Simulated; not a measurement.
# Rh2Ge2Sm, LDA: a self-consistent calculation at fixed positions

Program: an electronic-structure code (development build), plane waves with its own PAW datasets. The cell is strained, with displaced atoms. It was generated, and needn't be a real material.

## Input

Lengths are in Å, energies in eV and positions fractional. Keys for the starting density, mixing and convergence are left out.

```yaml
crystal:
  lattice:
    - [0.110672, 4.242361, -0.035288]
    - [4.142158, 0.110672, 0.123884]
    - [1.970734, 2.220862, -5.293862]
  atoms:
    - { symbol: Rh, position: [0.795566, 0.216635, 0.455963], spin: 1, spin_axis: [0.84593, -0.13325, 0.51638] }
    - { symbol: Rh, position: [0.264632, 0.75324, 0.529083], spin: 1, spin_axis: [-0.02259, -0.94476, 0.32698] }
    - { symbol: Ge, position: [0.36613, 0.294713, 0.239977] }
    - { symbol: Ge, position: [0.610109, 0.606649, 0.728773] }
    - { symbol: Sm, position: [0.031784, 0.983513, 0.991717], spin: 5, spin_axis: [-0.59139, -0.53383, 0.60439] }
kpoints:
  mp_grid: { grid: [5, 5, 4], shift: [0.5, 0.0, 0.0] }
magnetization:
  noncollinear: true
  spin_orbit: false
scf:
  occupations: { method: gaussian, width: 0.0234 }
hamiltonian:
  pseudopotentials: { kind: paw }
  xc: lda
basis:
  ecutwfc: 420
```

## Result

- Free energy: -29039.9963 eV per cell, -5807.9993 eV per atom (its zero depends on the PAW datasets)
- Energy extrapolated to zero smearing: -29039.9939 eV per cell
- Valence electrons: 78
- k-points at the start of the run: 100
- Spin: spinor wavefunctions
- Total spin moment of the cell: about (-3.5, -3.2, 3.6) μB

Electrons near each atom are the smooth valence density's integral over a sphere (radii in Å: Rh 1.40, Ge 1.40, Sm 1.40). The spheres may overlap, only waves up to 11 Å⁻¹ are summed, and the values aren't ionic charges. The spin moments are the program's own, under a smooth weight round each atom that overlaps its neighbours', so an atom can show some of a neighbour's spin and they needn't add up to the total.

| Atom | Electrons | Spin moment (x, y, z), μB |
|---|---|---|
| Rh 1 | 16.46 | -0.02, -0.02, 0.02 |
| Rh 2 | 16.53 | -0.01, -0.01, 0.01 |
| Ge 3 | 13.41 | -0.01, -0.01, 0.01 |
| Ge 4 | 13.42 | -0.01, -0.01, 0.01 |
| Sm 5 | 13.76 | -3.12, -2.81, 3.19 |

Long-wave Fourier components of the smooth valence density, as its integral over the cell times exp(-iG·r), in electrons:

| h k l | d, Å | Re | Im |
|---|---|---|---|
| 0 0 1 | 5.330 | -16.5 | -0.76 |
| 1 0 1 | 3.964 | -0.35 | -4.65 |
| 0 1 0 | 3.933 | 2.02 | -2.36 |
| 1 0 0 | 3.912 | -2.74 | -3.82 |
| 0 1 1 | 3.778 | -14.2 | -6.57 |
| 1 1 1 | 3.041 | 4.92 | 9.64 |
| 1 -1 0 | 2.882 | 6.54 | -1.12 |
| 0 1 -1 | 2.778 | 25.7 | 3.80 |
| 1 0 2 | 2.749 | 14.5 | 3.68 |
| 1 0 -1 | 2.698 | 14.5 | -0.77 |
| 1 1 0 | 2.676 | 24.0 | -3.82 |
| 0 0 2 | 2.665 | 6.98 | -1.12 |
| 0 1 2 | 2.618 | 27.0 | 8.74 |
| 1 1 2 | 2.607 | 25.7 | 1.02 |

This state isn't known to be the ground state. An open f shell has many self-consistent states, and a run often ends in a higher one.
